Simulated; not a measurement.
# LaBi2O4I, r2SCAN: a self-consistent calculation at fixed positions

Program: an electronic-structure code (development build), plane waves with its own PAW datasets. The cell is disordered. It was generated, and needn't be a real material.

## Input

Lengths are in Å, energies in eV and positions fractional. Keys for the starting density, mixing and convergence are left out.

```yaml
crystal:
  lattice:
    - [6.596497, 0.150938, -0.446502]
    - [0.417723, 5.183755, -0.212759]
    - [0.192023, 0.333479, 5.124097]
  atoms:
    - { symbol: La, position: [0.129403, 0.003931, 0.410493] }
    - { symbol: Bi, position: [0.553062, 0.545397, 0.559602] }
    - { symbol: Bi, position: [0.58275, 0.888901, 0.049531] }
    - { symbol: O, position: [0.277333, 0.485977, 0.216725] }
    - { symbol: O, position: [0.325106, 0.284485, 0.839491] }
    - { symbol: O, position: [0.913793, 0.534112, 0.386191] }
    - { symbol: O, position: [0.230798, 0.678211, 0.881315] }
    - { symbol: I, position: [0.938525, 0.408435, 0.896453] }
kpoints:
  mp_grid: { grid: [3, 4, 4], shift: [0.5, 0.5, 0.5] }
magnetization:
  spin_polarized: false
scf:
  occupations: { method: fermi_dirac }
  lower_state_search: "off"
hamiltonian:
  pseudopotentials: { kind: paw }
  xc: r2scan
basis:
  ecutwfc: 500
```

## Result

- Free energy: -40879.6250 eV per cell, -5109.9531 eV per atom (its zero depends on the PAW datasets)
- Energy extrapolated to zero smearing: -40879.5111 eV per cell
- Valence electrons: 82
- k-points at the start of the run: 24
- Spin: not polarised

Electrons near each atom are the smooth valence density's integral over a sphere (radii in Å: La 1.40, Bi 1.40, O 0.95, I 1.40). The spheres may overlap, only waves up to 11 Å⁻¹ are summed, and the values aren't ionic charges.

| Atom | Electrons |
|---|---|
| La 1 | 7.94 |
| Bi 2 | 12.62 |
| Bi 3 | 12.66 |
| O 4 | 5.38 |
| O 5 | 5.40 |
| O 6 | 5.44 |
| O 7 | 5.38 |
| I 8 | 14.96 |

Long-wave Fourier components of the smooth valence density, as the integral over the cell of the density times exp(-iG·r), in electrons:

| h k l | d, Å | Re | Im |
|---|---|---|---|
| 1 0 0 | 6.573 | -1.52 | -3.44 |
| 0 1 0 | 5.173 | -21.1 | 3.25 |
| 0 0 1 | 5.134 | 9.12 | 4.64 |
| 1 1 0 | 4.293 | -9.29 | -13.5 |
| 1 0 -1 | 4.110 | 2.66 | -0.45 |
| 1 0 1 | 3.986 | 1.26 | 0.18 |
| 1 -1 0 | 3.870 | -3.88 | 8.73 |
| 0 1 1 | 3.700 | 9.86 | -10.5 |
| 0 1 -1 | 3.591 | -2.25 | 6.38 |
| 1 1 1 | 3.301 | -13.2 | 6.47 |
| 1 1 -1 | 3.287 | -21.8 | 2.53 |
| 2 0 0 | 3.287 | 9.14 | -1.24 |
| 1 -1 -1 | 3.153 | -21.0 | 17.5 |
| 1 -1 1 | 3.031 | -16.2 | 13.0 |

This state isn't known to be the ground state.
